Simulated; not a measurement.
# Ce2Rb2Te4, PBE: a self-consistent calculation at fixed positions

Program: an electronic-structure code (development build), plane waves with its own PAW datasets. The cell matches entry 1533762 of the Crystallography Open Database, at 1.012 times its volume per atom.

## Input

Lengths are in Å, energies in eV and positions fractional. Keys for the starting density, mixing and convergence are left out.

```yaml
crystal:
  lattice:
    - [0.0, 2.69648223, 16.95834434]
    - [-2.33522036, -1.34824112, 16.95834434]
    - [2.33522036, -1.34824112, 16.95834434]
  atoms:
    - { symbol: Ce, position: [0.0, 0.0, 0.0], spin: 0.0 }
    - { symbol: Ce, position: [0.5, 0.5, 0.5], spin: -2.0 }
    - { symbol: Rb, position: [0.25, 0.25, 0.25] }
    - { symbol: Rb, position: [0.75, 0.75, 0.75] }
    - { symbol: Te, position: [0.13198, 0.13198, 0.13198] }
    - { symbol: Te, position: [0.63198, 0.63198, 0.63198] }
    - { symbol: Te, position: [0.36802, 0.36802, 0.36802] }
    - { symbol: Te, position: [0.86802, 0.86802, 0.86802] }
kpoints:
  mp_grid: { grid: [5, 5, 5], shift: [0.0, 0.0, 0.0] }
magnetization:
  spin_polarized: true
scf:
  occupations: { method: fermi_dirac, width: 0.0181 }
  lower_state_search: "off"
hamiltonian:
  pseudopotentials: { kind: paw }
  xc: pbe
basis:
  ecutwfc: 420
```

## Result

- Free energy: -47616.6219 eV per cell, -5952.0777 eV per atom (its zero depends on the PAW datasets)
- Valence electrons: 106
- Spin: collinear
- Total spin moment of the cell: about -2.0 μB

Electrons near each atom are the smooth valence density's integral over a sphere (radii in Å: Ce 1.40, Rb 1.40, Te 1.40). The spheres may overlap, only waves up to 11 Å⁻¹ are summed, and the values aren't ionic charges. The spin moments are the program's own, from other spheres that don't overlap.

| Atom | Electrons | Spin moment, μB |
|---|---|---|
| Ce 1 | 9.25 | -1.01 |
| Ce 2 | 9.25 | -1.01 |
| Rb 3 | 7.46 | 0.00 |
| Rb 4 | 7.46 | 0.00 |
| Te 5 | 14.21 | 0.02 |
| Te 6 | 14.21 | 0.02 |
| Te 7 | 14.21 | 0.02 |
| Te 8 | 14.21 | 0.02 |

Long-wave Fourier components of the smooth valence density, as its integral over the cell times exp(-iG·r), in electrons:

| h k l | d, Å | Re | Im |
|---|---|---|---|
| 2 2 2 | 8.479 | 20.4 | 0.00 |
| 4 4 4 | 4.240 | -16.0 | 0.00 |
| 1 0 1 | 3.994 | -2.01 | 0.00 |
| 1 1 0 | 3.994 | -2.01 | 0.00 |
| 0 1 1 | 3.994 | -2.01 | 0.00 |
| 1 2 1 | 3.854 | -21.3 | 0.00 |
| 1 1 2 | 3.854 | -21.3 | 0.00 |
| 2 1 1 | 3.854 | -21.3 | 0.00 |
| 3 3 2 | 3.413 | 60.2 | 0.00 |
| 3 2 3 | 3.413 | 60.2 | 0.00 |
| 2 3 3 | 3.413 | 60.2 | 0.00 |
| 4 3 3 | 3.166 | -15.7 | 0.00 |
| 3 4 3 | 3.166 | -15.7 | 0.00 |
| 3 3 4 | 3.166 | -15.7 | 0.00 |

This state isn't known to be the ground state. An open f shell has many self-consistent states, and a run often ends in a higher one.
